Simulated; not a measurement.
# Bi4I4S4, r2SCAN with spin-orbit coupling: a self-consistent calculation at fixed positions

Program: an electronic-structure code (development build), plane waves with its own PAW datasets. The cell matches entry 1535800 of the Crystallography Open Database, at 1.026 times its volume per atom.

## Input

Lengths are in Å, energies in eV and positions fractional. Keys for the starting density, mixing and convergence are left out.

```yaml
crystal:
  lattice:
    - [8.53269, 0.0, 0.0]
    - [0.0, 10.237211, 0.0]
    - [0.0, 0.0, 4.175572]
  atoms:
    - { symbol: Bi, position: [0.13, 0.127, 0.25] }
    - { symbol: Bi, position: [0.87, 0.873, 0.75] }
    - { symbol: Bi, position: [0.63, 0.373, 0.25] }
    - { symbol: Bi, position: [0.37, 0.627, 0.75] }
    - { symbol: I, position: [0.48, 0.82, 0.25] }
    - { symbol: I, position: [0.52, 0.18, 0.75] }
    - { symbol: I, position: [0.98, 0.68, 0.25] }
    - { symbol: I, position: [0.02, 0.32, 0.75] }
    - { symbol: S, position: [0.825, 0.04, 0.25] }
    - { symbol: S, position: [0.175, 0.96, 0.75] }
    - { symbol: S, position: [0.325, 0.46, 0.25] }
    - { symbol: S, position: [0.675, 0.54, 0.75] }
kpoints:
  mp_grid: { grid: [2, 2, 4], shift: [0.5, 0.5, 0.0] }
magnetization:
  noncollinear: true
  spin_orbit: true
scf:
  occupations: { method: fermi_dirac }
hamiltonian:
  pseudopotentials: { kind: paw_fr }
  xc: r2scan
basis:
  ecutwfc: 500
```

## Result

- Free energy: -83199.1581 eV per cell, -6933.2632 eV per atom (its zero depends on the PAW datasets)
- Energy extrapolated to zero smearing: -83199.1572 eV per cell
- Valence electrons: 152
- k-points at the start of the run: 3
- Spin: spinor wavefunctions, with every site's spin moment under 0.01 μB

Electrons near each atom are the smooth valence density's integral over a sphere (radii in Å: Bi 1.40, I 1.40, S 1.32). The spheres may overlap, only waves up to 11 Å⁻¹ are summed, and the values aren't ionic charges.

| Atom | Electrons |
|---|---|
| Bi 1 | 12.69 |
| Bi 2 | 12.69 |
| Bi 3 | 12.69 |
| Bi 4 | 12.69 |
| I 5 | 15.12 |
| I 6 | 15.12 |
| I 7 | 15.12 |
| I 8 | 15.12 |
| S 9 | 5.24 |
| S 10 | 5.24 |
| S 11 | 5.24 |
| S 12 | 5.24 |

Long-wave Fourier components of the smooth valence density, as its integral over the cell times exp(-iG·r), in electrons:

| h k l | d, Å | Re | Im |
|---|---|---|---|
| 1 1 0 | 6.554 | 7.82 | 0.00 |
| 1 -1 0 | 6.554 | 7.82 | 0.00 |
| 0 2 0 | 5.119 | -20.8 | 0.00 |
| 1 2 0 | 4.389 | -18.7 | 0.00 |
| 1 -2 0 | 4.389 | 18.7 | 0.00 |
| 2 0 0 | 4.266 | 37.7 | 0.00 |
| 2 1 0 | 3.938 | -36.4 | 0.00 |
| 2 -1 0 | 3.938 | 36.4 | 0.00 |
| 0 1 1 | 3.866 | 12.5 | 0.00 |
| 0 1 -1 | 3.866 | -12.5 | 0.00 |
| 1 1 1 | 3.522 | -9.49 | 0.00 |
| 1 1 -1 | 3.522 | 9.49 | 0.00 |
| 1 -1 1 | 3.522 | -9.49 | 0.00 |
| 1 -1 -1 | 3.522 | 9.49 | 0.00 |

This state isn't known to be the ground state.
